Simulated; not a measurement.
# O8Fe4Mn2, a composed functional: a self-consistent calculation at fixed positions

Program: an electronic-structure code (development build), plane waves with its own PAW datasets. The cell is strained, with displaced atoms. It was generated, and needn't be a real material.

## Input

Lengths are in Å, energies in eV and positions fractional. Keys for the starting density, mixing and convergence are left out.

```yaml
crystal:
  lattice:
    - [-0.069195, 4.222494, 4.09854]
    - [4.17255, -0.032555, 4.0619]
    - [4.182703, 4.196006, -0.042708]
  atoms:
    - { symbol: O, position: [0.307283, 0.241672, 0.241735] }
    - { symbol: O, position: [0.294003, 0.715528, 0.723123] }
    - { symbol: O, position: [0.274684, 0.281902, 0.711592] }
    - { symbol: O, position: [0.73568, 0.29268, 0.745759] }
    - { symbol: O, position: [0.715882, 0.273442, 0.230857] }
    - { symbol: O, position: [0.71592, 0.719096, 0.759011] }
    - { symbol: O, position: [0.258753, 0.702407, 0.188412] }
    - { symbol: O, position: [0.737663, 0.731586, 0.279656] }
    - { symbol: Fe, position: [0.491585, 0.521273, 0.464625] }
    - { symbol: Fe, position: [0.008536, 0.511657, 0.509431] }
    - { symbol: Fe, position: [0.492278, 0.495507, 0.009903] }
    - { symbol: Fe, position: [0.525253, 0.013279, 0.462234] }
    - { symbol: Mn, position: [0.094388, 0.154433, 0.102639] }
    - { symbol: Mn, position: [0.896212, 0.830969, 0.86426] }
kpoints:
  mp_grid: { grid: [4, 4, 4], shift: [0.5, 0.5, 0.5] }
magnetization:
  spin_polarized: false
scf:
  occupations: { method: cold, width: 0.0368 }
  lower_state_search: "off"
hamiltonian:
  pseudopotentials: { kind: paw }
  xc:
    exchange: { pbe: { weight: 1.0, kappa: 1.178, mu: 0.2253 } }
    correlation: pbe
basis:
  ecutwfc: 420
```

## Result

- Free energy: -30293.8262 eV per cell, -2163.8447 eV per atom (its zero depends on the PAW datasets)
- Energy extrapolated to zero smearing: -30293.8259 eV per cell
- Valence electrons: 142
- k-points at the start of the run: 32
- Spin: not polarised

Electrons near each atom are the smooth valence density's integral over a sphere (radii in Å: O 0.95, Fe 1.40, Mn 1.40). The spheres may overlap, only waves up to 11 Å⁻¹ are summed, and the values aren't ionic charges.

| Atom | Electrons |
|---|---|
| O 1 | 5.71 |
| O 2 | 5.65 |
| O 3 | 5.69 |
| O 4 | 5.59 |
| O 5 | 5.79 |
| O 6 | 5.73 |
| O 7 | 5.78 |
| O 8 | 5.66 |
| Fe 9 | 16.42 |
| Fe 10 | 16.13 |
| Fe 11 | 17.86 |
| Fe 12 | 16.39 |
| Mn 13 | 14.72 |
| Mn 14 | 14.63 |

Long-wave Fourier components of the smooth valence density, as the integral over the cell of the density times exp(-iG·r), in electrons:

| h k l | d, Å | Re | Im |
|---|---|---|---|
| 1 0 0 | 4.876 | -14.4 | 0.99 |
| 0 0 1 | 4.836 | -8.37 | -4.02 |
| 0 1 0 | 4.818 | -21.4 | 1.73 |
| 1 1 1 | 4.769 | 16.1 | -6.28 |
| 1 0 1 | 4.225 | 4.61 | 6.44 |
| 0 1 1 | 4.211 | -5.46 | -4.05 |
| 1 1 0 | 4.101 | -0.48 | 5.29 |
| 1 -1 0 | 3.004 | 19.8 | 1.52 |
| 1 0 -1 | 2.966 | 19.4 | -9.27 |
| 1 1 2 | 2.962 | -17.7 | -7.74 |
| 0 1 -1 | 2.945 | 20.0 | -0.31 |
| 2 1 1 | 2.940 | -21.2 | -4.09 |
| 1 2 1 | 2.910 | -20.9 | -0.50 |
| 1 -1 -1 | 2.557 | 27.9 | -2.32 |

This state isn't known to be the ground state. Spin polarisation was switched off, and a magnetic state may lie much lower.
